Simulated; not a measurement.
# Pd4In4Tb4, a composed functional: a self-consistent calculation at fixed positions

Program: an electronic-structure code (development build), plane waves with its own PAW datasets. The cell is a known structure type with other elements put in, at an estimated volume. It was generated, and needn't be a real material.

## Input

Lengths are in Å, energies in eV and positions fractional. Keys for the starting density, mixing and convergence are left out.

```yaml
crystal:
  lattice:
    - [7.257056, 0.0, 0.0]
    - [0.0, 4.334425, 0.0]
    - [0.0, 0.0, 8.281433]
  atoms:
    - { symbol: Pd, position: [0.1417, 0.25, 0.0623] }
    - { symbol: Pd, position: [0.3583, 0.75, 0.5623] }
    - { symbol: Pd, position: [0.6417, 0.25, 0.4377] }
    - { symbol: Pd, position: [0.8583, 0.75, 0.9377] }
    - { symbol: In, position: [0.2717, 0.25, 0.3741] }
    - { symbol: In, position: [0.2283, 0.75, 0.8741] }
    - { symbol: In, position: [0.7717, 0.25, 0.1259] }
    - { symbol: In, position: [0.7283, 0.75, 0.6259] }
    - { symbol: Tb, position: [0.0348, 0.25, 0.6771] }
    - { symbol: Tb, position: [0.4652, 0.75, 0.1771] }
    - { symbol: Tb, position: [0.5348, 0.25, 0.8229] }
    - { symbol: Tb, position: [0.9652, 0.75, 0.3229] }
kpoints:
  mp_grid: { grid: [3, 4, 2], shift: [0.5, 0.5, 0.0] }
magnetization:
  spin_polarized: false
scf:
  occupations: { method: fermi_dirac }
  lower_state_search: "off"
hamiltonian:
  pseudopotentials: { kind: paw }
  xc:
    exchange: { pbe: { weight: 1.0, kappa: 1.139, mu: 0.1683 } }
    correlation: lda
basis:
  ecutwfc: 420
```

## Result

- Free energy: -90235.0159 eV per cell, -7519.5847 eV per atom (its zero depends on the PAW datasets)
- Energy extrapolated to zero smearing: -90233.3762 eV per cell
- Valence electrons: 200
- k-points at the start of the run: 8
- Spin: not polarised

Electrons near each atom are the smooth valence density's integral over a sphere (radii in Å: Pd 1.40, In 1.40, Tb 1.40). The spheres may overlap, only waves up to 11 Å⁻¹ are summed, and the values aren't ionic charges.

| Atom | Electrons |
|---|---|
| Pd 1 | 17.34 |
| Pd 2 | 17.34 |
| Pd 3 | 17.34 |
| Pd 4 | 17.34 |
| In 5 | 11.76 |
| In 6 | 11.76 |
| In 7 | 11.76 |
| In 8 | 11.76 |
| Tb 9 | 16.93 |
| Tb 10 | 16.93 |
| Tb 11 | 16.93 |
| Tb 12 | 16.93 |

Long-wave Fourier components of the smooth valence density, as the integral over the cell of the density times exp(-iG·r), in electrons:

| h k l | d, Å | Re | Im |
|---|---|---|---|
| 1 0 1 | 5.458 | 13.1 | 0.00 |
| 1 0 -1 | 5.458 | 13.1 | 0.00 |
| 0 0 2 | 4.141 | 5.31 | 0.00 |
| 0 1 1 | 3.840 | 2.06 | 0.00 |
| 0 1 -1 | 3.840 | -2.06 | 0.00 |
| 2 0 0 | 3.628 | 2.93 | 0.00 |
| 1 0 2 | 3.596 | -3.47 | 0.00 |
| 1 0 -2 | 3.596 | 3.47 | 0.00 |
| 1 1 1 | 3.394 | -8.59 | 0.00 |
| 1 1 -1 | 3.394 | -8.59 | 0.00 |
| 1 -1 1 | 3.394 | 8.59 | 0.00 |
| 1 -1 -1 | 3.394 | 8.59 | 0.00 |
| 2 0 1 | 3.324 | 6.57 | 0.00 |
| 2 0 -1 | 3.324 | -6.57 | 0.00 |

This state isn't known to be the ground state. Spin polarisation was switched off, and a magnetic state may lie much lower.
